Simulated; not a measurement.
# Br2Rb2F8, PBE with spin-orbit coupling: a self-consistent calculation at fixed positions

Program: an electronic-structure code (development build), plane waves with its own PAW datasets. The cell is strained, with displaced atoms. It was generated, and needn't be a real material.

## Input

Lengths are in Å, energies in eV and positions fractional. Keys for the starting density, mixing and convergence are left out.

```yaml
crystal:
  lattice:
    - [0.002414, 6.369324, -0.005682]
    - [6.351667, 0.002414, -0.009923]
    - [3.186072, 3.19104, -5.791452]
  atoms:
    - { symbol: Br, position: [0.504022, 0.020616, 0.990736] }
    - { symbol: Br, position: [0.996311, 0.489586, 0.006625] }
    - { symbol: Rb, position: [0.24984, 0.218379, 0.497487] }
    - { symbol: Rb, position: [0.736647, 0.745168, 0.524419] }
    - { symbol: F, position: [0.785364, 0.241196, 0.792404] }
    - { symbol: F, position: [0.269098, 0.416123, 0.782527] }
    - { symbol: F, position: [0.461326, 0.951573, 0.76785] }
    - { symbol: F, position: [0.974869, 0.768507, 0.747135] }
    - { symbol: F, position: [0.729456, 0.505353, 0.244522] }
    - { symbol: F, position: [0.239446, 0.72565, 0.258193] }
    - { symbol: F, position: [0.026041, 0.204622, 0.228185] }
    - { symbol: F, position: [0.51933, 0.038123, 0.237541] }
kpoints:
  mp_grid: { grid: [3, 3, 3], shift: [0.0, 0.0, 0.0] }
magnetization:
  noncollinear: true
  spin_orbit: true
scf:
  occupations: { method: fermi_dirac }
hamiltonian:
  pseudopotentials: { kind: paw_fr }
  xc: pbe
basis:
  ecutwfc: 420
```

## Result

- Free energy: -18566.9355 eV per cell, -1547.2446 eV per atom (its zero depends on the PAW datasets)
- Energy extrapolated to zero smearing: -18566.9355 eV per cell
- Valence electrons: 88
- k-points at the start of the run: 14
- Spin: spinor wavefunctions, with every site's spin moment under 0.01 μB

Electrons near each atom are the smooth valence density's integral over a sphere (radii in Å: Br 1.40, Rb 1.40, F 0.96). The spheres may overlap, only waves up to 11 Å⁻¹ are summed, and the values aren't ionic charges.

| Atom | Electrons |
|---|---|
| Br 1 | 6.56 |
| Br 2 | 6.35 |
| Rb 3 | 7.48 |
| Rb 4 | 7.47 |
| F 5 | 6.71 |
| F 6 | 6.63 |
| F 7 | 6.65 |
| F 8 | 6.64 |
| F 9 | 6.66 |
| F 10 | 6.63 |
| F 11 | 6.66 |
| F 12 | 6.67 |

Long-wave Fourier components of the smooth valence density, as its integral over the cell times exp(-iG·r), in electrons:

| h k l | d, Å | Re | Im |
|---|---|---|---|
| 0 0 1 | 5.784 | 1.41 | 0.74 |
| 1 0 1 | 5.584 | -0.44 | 1.70 |
| 1 0 0 | 5.575 | -0.26 | -0.93 |
| 0 1 1 | 5.575 | -2.09 | -3.04 |
| 0 1 0 | 5.560 | 3.50 | -3.23 |
| 1 1 1 | 4.499 | -13.3 | -3.12 |
| 1 -1 0 | 4.496 | -12.2 | -0.74 |
| 1 1 2 | 3.557 | -18.3 | 3.06 |
| 1 -1 -1 | 3.551 | -16.2 | -0.16 |
| 1 -1 1 | 3.548 | -19.3 | 5.23 |
| 1 1 0 | 3.545 | -16.8 | -2.39 |
| 1 0 2 | 3.301 | 1.67 | -1.03 |
| 0 1 2 | 3.301 | 1.77 | -0.70 |
| 1 0 -1 | 3.296 | 0.53 | 0.03 |

This state isn't known to be the ground state.
